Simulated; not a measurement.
# TmRh2Ge2, PBEsol +U: a self-consistent calculation at fixed positions

Program: an electronic-structure code (development build), plane waves with its own PAW datasets. The cell is strained, with displaced atoms. It was generated, and needn't be a real material.

## Input

Lengths are in Å, energies in eV and positions fractional. Keys for the starting density, mixing and convergence are left out.

```yaml
crystal:
  lattice:
    - [-0.041093, 4.121475, -0.028933]
    - [4.049183, -0.041093, -0.080777]
    - [2.104733, 2.076255, -5.236291]
  atoms:
    - { symbol: Tm, position: [0.978388, 0.040402, 0.020107] }
    - { symbol: Rh, position: [0.773347, 0.298814, 0.476109] }
    - { symbol: Rh, position: [0.268728, 0.736818, 0.471738] }
    - { symbol: Ge, position: [0.394148, 0.34881, 0.219139] }
    - { symbol: Ge, position: [0.620307, 0.631684, 0.740516] }
kpoints:
  mp_grid: { grid: [5, 5, 4], shift: [0.0, 0.5, 0.0] }
magnetization:
  spin_polarized: false
scf:
  occupations: { method: methfessel_paxton, width: 0.1454 }
hamiltonian:
  pseudopotentials: { kind: paw }
  xc: pbesol
  hubbard:
    projectors: all-electron-ortho-atomic
    sites: [{ species: Tm, l: f, u_eff: 6.17 }]
basis:
  ecutwfc: 420
```

## Result

- Free energy: -33981.2540 eV per cell, -6796.2508 eV per atom (its zero depends on the PAW datasets)
- Energy extrapolated to zero smearing: -33981.2497 eV per cell
- Valence electrons: 85
- k-points at the start of the run: 51
- Spin: not polarised

Electrons near each atom are the smooth valence density's integral over a sphere (radii in Å: Tm 1.40, Rh 1.40, Ge 1.40). The spheres may overlap, only waves up to 11 Å⁻¹ are summed, and the values aren't ionic charges.

| Atom | Electrons |
|---|---|
| Tm 1 | 20.89 |
| Rh 2 | 16.50 |
| Rh 3 | 16.55 |
| Ge 4 | 13.51 |
| Ge 5 | 13.38 |

Eigenvalues of the Hubbard occupation matrices (for one spin):

- Tm 1 4f: 0.34 1.00 1.00 1.00 1.00 1.00 1.00

Long-wave Fourier components of the smooth valence density, as its integral over the cell times exp(-iG·r), in electrons:

| h k l | d, Å | Re | Im |
|---|---|---|---|
| 0 0 1 | 5.178 | -7.29 | -7.02 |
| 1 0 1 | 3.848 | 1.82 | -1.10 |
| 0 1 1 | 3.820 | 4.26 | -9.69 |
| 1 0 0 | 3.810 | 1.46 | 3.11 |
| 0 1 0 | 3.719 | -1.34 | -4.74 |
| 1 -1 0 | 2.917 | 12.4 | 4.30 |
| 1 1 1 | 2.858 | 13.4 | 0.59 |
| 0 1 2 | 2.679 | 17.6 | -5.16 |
| 1 0 2 | 2.665 | 27.0 | 0.91 |
| 1 0 -1 | 2.627 | 24.5 | 1.94 |
| 0 0 2 | 2.589 | 14.4 | -2.05 |
| 0 1 -1 | 2.576 | 30.2 | -3.58 |
| 1 -1 -1 | 2.562 | 34.3 | 2.75 |
| 1 1 2 | 2.543 | 33.6 | -2.93 |

This state isn't known to be the ground state.
